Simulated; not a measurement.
# Ni5Ce, PBE +U: a self-consistent calculation at fixed positions

Program: an electronic-structure code (development build), plane waves with its own PAW datasets. The cell matches entry 1525104 of the Crystallography Open Database, at 1.028 times its volume per atom.

## Input

Lengths are in Å, energies in eV and positions fractional. Keys for the starting density, mixing and convergence are left out.

```yaml
crystal:
  lattice:
    - [4.90561349, 0.0, 0.0]
    - [-2.45280675, 4.24838241, 0.0]
    - [0.0, 0.0, 4.03350443]
  atoms:
    - { symbol: Ni, position: [0.5, 0.0, 0.5], spin: 2.0 }
    - { symbol: Ni, position: [0.5, 0.5, 0.5], spin: -2.0 }
    - { symbol: Ni, position: [0.0, 0.5, 0.5], spin: 2.0 }
    - { symbol: Ce, position: [0.0, 0.0, 0.0], spin: -1.0 }
    - { symbol: Ni, position: [0.3333, 0.6667, 0.0], spin: 2.0 }
    - { symbol: Ni, position: [0.6666, 0.3333, 0.0], spin: -2.0 }
kpoints:
  mp_grid: { grid: [4, 4, 5], shift: [0.0, 0.0, 0.5] }
magnetization:
  spin_polarized: true
scf:
  occupations: { method: gaussian, width: 0.0439 }
hamiltonian:
  pseudopotentials: { kind: paw }
  xc: pbe
  hubbard:
    projectors: all-electron-ortho-atomic
    sites:
      - { species: Ce, l: f, u_eff: 5.19 }
      - { species: Ni, l: d, u_eff: 4.52 }
basis:
  ecutwfc: 420
```

## Result

- Free energy: -35764.7868 eV per cell, -5960.7978 eV per atom (its zero depends on the PAW datasets)
- Energy extrapolated to zero smearing: -35764.7862 eV per cell
- Valence electrons: 102
- k-points at the start of the run: 42 (the crystal's symmetry wasn't imposed)
- Spin: collinear
- Total spin moment of the cell: about 0.7 μB

Electrons near each atom are the smooth valence density's integral over a sphere (radii in Å: Ni 1.38, Ce 1.40). The spheres may overlap, only waves up to 11 Å⁻¹ are summed, and the values aren't ionic charges. The spin moments are the program's own, from other spheres that don't overlap.

| Atom | Electrons | Spin moment, μB |
|---|---|---|
| Ni 1 | 17.88 | 0.66 |
| Ni 2 | 17.88 | 0.66 |
| Ni 3 | 17.88 | 0.66 |
| Ce 4 | 9.38 | -1.02 |
| Ni 5 | 17.99 | 0.03 |
| Ni 6 | 17.99 | 0.03 |

Long-wave Fourier components of the smooth valence density, as its integral over the cell times exp(-iG·r), in electrons:

| h k l | d, Å | Re | Im |
|---|---|---|---|
| 1 -1 0 | 4.248 | -24.0 | 0.00 |
| 1 0 0 | 4.248 | -24.0 | 0.00 |
| 0 1 0 | 4.248 | -24.0 | 0.00 |
| 0 0 1 | 4.034 | -8.34 | 0.00 |
| 1 -1 1 | 2.925 | 4.32 | 0.00 |
| 1 -1 -1 | 2.925 | 4.33 | 0.00 |
| 1 0 1 | 2.925 | 4.33 | 0.00 |
| 1 0 -1 | 2.925 | 4.32 | 0.00 |
| 0 1 1 | 2.925 | 4.33 | 0.00 |
| 0 1 -1 | 2.925 | 4.33 | 0.00 |
| 2 -1 0 | 2.453 | 15.2 | 0.02 |
| 1 -2 0 | 2.453 | 15.2 | 0.01 |
| 1 1 0 | 2.453 | 15.2 | 0.01 |
| 2 -2 0 | 2.124 | 23.9 | -0.01 |

This state isn't known to be the ground state. An open f shell has many self-consistent states, and a run often ends in a higher one.
